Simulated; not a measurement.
# Ca4H7, PBE: a self-consistent calculation at fixed positions

Program: an electronic-structure code (development build), plane waves with its own PAW datasets. The cell is a crystal's, with a point defect. It was generated, and needn't be a real material.

## Input

Lengths are in Å, energies in eV and positions fractional. Keys for the starting density, mixing and convergence are left out.

```yaml
crystal:
  lattice:
    - [6.037625, -0.004768, 0.014488]
    - [-0.002861, 3.630437, 0.012496]
    - [0.016448, 0.023638, 6.85522]
  atoms:
    - { symbol: Ca, position: [0.227548, 0.227187, 0.879671] }
    - { symbol: Ca, position: [0.268553, 0.773602, 0.403033] }
    - { symbol: Ca, position: [0.703121, 0.250632, 0.644794] }
    - { symbol: Ca, position: [0.749482, 0.730546, 0.099962] }
    - { symbol: H, position: [0.638404, 0.264236, 0.9539] }
    - { symbol: H, position: [0.119041, 0.318399, 0.512499] }
    - { symbol: H, position: [0.408753, 0.73156, 0.070713] }
    - { symbol: H, position: [0.005112, 0.279005, 0.150442] }
    - { symbol: H, position: [0.530041, 0.755455, 0.668715] }
    - { symbol: H, position: [0.478786, 0.236886, 0.355382] }
    - { symbol: H, position: [0.043918, 0.737698, 0.812311] }
kpoints:
  mp_grid: { grid: [3, 5, 3], shift: [0.0, 0.0, 0.5] }
magnetization:
  spin_polarized: false
scf:
  occupations: { method: fermi_dirac }
  lower_state_search: "off"
hamiltonian:
  pseudopotentials: { kind: paw }
  xc: pbe
basis:
  ecutwfc: 420
```

## Result

- Free energy: -7382.4347 eV per cell, -671.1304 eV per atom (its zero depends on the PAW datasets)
- Energy extrapolated to zero smearing: -7382.3901 eV per cell
- Valence electrons: 47
- k-points at the start of the run: 23
- Spin: not polarised

Electrons near each atom are the smooth valence density's integral over a sphere (radii in Å: Ca 1.40, H 0.66). The spheres may overlap, only waves up to 11 Å⁻¹ are summed, and the values aren't ionic charges.

| Atom | Electrons |
|---|---|
| Ca 1 | 8.46 |
| Ca 2 | 8.52 |
| Ca 3 | 8.53 |
| Ca 4 | 8.50 |
| H 5 | 0.69 |
| H 6 | 0.66 |
| H 7 | 0.66 |
| H 8 | 0.63 |
| H 9 | 0.67 |
| H 10 | 0.64 |
| H 11 | 0.65 |

Long-wave Fourier components of the smooth valence density, as its integral over the cell times exp(-iG·r), in electrons:

| h k l | d, Å | Re | Im |
|---|---|---|---|
| 0 0 1 | 6.855 | 1.57 | 2.78 |
| 1 0 0 | 6.038 | -3.04 | -0.91 |
| 1 0 1 | 4.542 | 1.82 | 2.83 |
| 1 0 -1 | 4.520 | 3.51 | 3.28 |
| 0 1 0 | 3.630 | 0.37 | -0.80 |
| 0 0 2 | 3.428 | 3.75 | -0.30 |
| 0 1 1 | 3.217 | 12.7 | 0.47 |
| 0 1 -1 | 3.199 | -14.0 | -0.53 |
| 1 -1 0 | 3.113 | -0.74 | -1.58 |
| 1 1 0 | 3.109 | -0.10 | -2.70 |
| 2 0 0 | 3.019 | -18.1 | -4.91 |
| 1 0 2 | 2.987 | 20.6 | -0.46 |
| 1 0 -2 | 2.975 | -21.0 | -3.55 |
| 1 1 1 | 2.840 | -15.3 | -0.62 |

This state isn't known to be the ground state.
